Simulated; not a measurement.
# In8Ni2La2, r2SCAN: a self-consistent calculation at fixed positions

Program: an electronic-structure code (development build), plane waves with its own PAW datasets. The cell is a slab in vacuum. It was generated, and needn't be a real material.

## Input

Lengths are in Å, energies in eV and positions fractional. Keys for the starting density, mixing and convergence are left out.

```yaml
crystal:
  lattice:
    - [8.284526, 0.0, 0.0]
    - [3.324367, -10.36378, 0.0]
    - [0.0, 0.0, 13.416589]
  atoms:
    - { symbol: In, position: [0.956231, 0.956859, 0.050971] }
    - { symbol: In, position: [0.349546, 0.852183, 0.16582] }
    - { symbol: Ni, position: [0.115934, 0.325069, 0.153036] }
    - { symbol: Ni, position: [0.590549, 0.377332, 0.184202] }
    - { symbol: In, position: [0.887489, 0.200565, 0.190021] }
    - { symbol: In, position: [0.517568, 0.583134, 0.042499] }
    - { symbol: In, position: [0.808897, 0.497099, 0.140046] }
    - { symbol: In, position: [0.403005, 0.327172, 0.057279] }
    - { symbol: La, position: [0.132461, 0.632788, 0.140763] }
    - { symbol: La, position: [0.581454, 0.073143, 0.186059] }
    - { symbol: In, position: [0.218774, 0.119139, 0.048923] }
    - { symbol: In, position: [0.711137, 0.799227, 0.054813] }
kpoints:
  mp_grid: { grid: [3, 2, 1], shift: [0.0, 0.0, 0.0] }
magnetization:
  spin_polarized: false
scf:
  occupations: { method: cold, width: 0.0198 }
  lower_state_search: "off"
hamiltonian:
  pseudopotentials: { kind: paw }
  xc: r2scan
basis:
  ecutwfc: 500
```

## Result

- Free energy: -69108.6467 eV per cell, -5759.0539 eV per atom (its zero depends on the PAW datasets)
- Energy extrapolated to zero smearing: -69108.6472 eV per cell
- Valence electrons: 162
- k-points at the start of the run: 4
- Spin: not polarised

Electrons near each atom are the smooth valence density's integral over a sphere (radii in Å: In 1.40, Ni 1.38, La 1.40). The spheres may overlap, only waves up to 11 Å⁻¹ are summed, and the values aren't ionic charges.

| Atom | Electrons |
|---|---|
| In 1 | 11.35 |
| In 2 | 11.36 |
| Ni 3 | 17.39 |
| Ni 4 | 17.44 |
| In 5 | 11.44 |
| In 6 | 11.43 |
| In 7 | 11.52 |
| In 8 | 11.48 |
| La 9 | 8.07 |
| La 10 | 8.14 |
| In 11 | 11.39 |
| In 12 | 11.36 |

Long-wave Fourier components of the smooth valence density, as its integral over the cell times exp(-iG·r), in electrons:

| h k l | d, Å | Re | Im |
|---|---|---|---|
| 0 0 1 | 13.417 | 107 | -100 |
| 0 1 0 | 10.364 | -11.4 | -25.2 |
| 0 1 1 | 8.202 | -29.7 | 3.30 |
| 0 1 -1 | 8.202 | 19.2 | -20.4 |
| 1 0 0 | 7.889 | -7.77 | 2.31 |
| 1 1 0 | 7.473 | 6.32 | -13.5 |
| 1 0 1 | 6.800 | -0.62 | 0.22 |
| 1 0 -1 | 6.800 | -9.80 | -5.23 |
| 0 0 2 | 6.708 | 4.77 | -106 |
| 1 1 1 | 6.528 | -11.6 | -14.1 |
| 1 1 -1 | 6.528 | 10.3 | -0.43 |
| 0 1 2 | 5.631 | -9.57 | 32.8 |
| 0 1 -2 | 5.631 | 27.1 | 5.62 |
| 1 -1 0 | 5.517 | 21.9 | -1.10 |

This state isn't known to be the ground state.
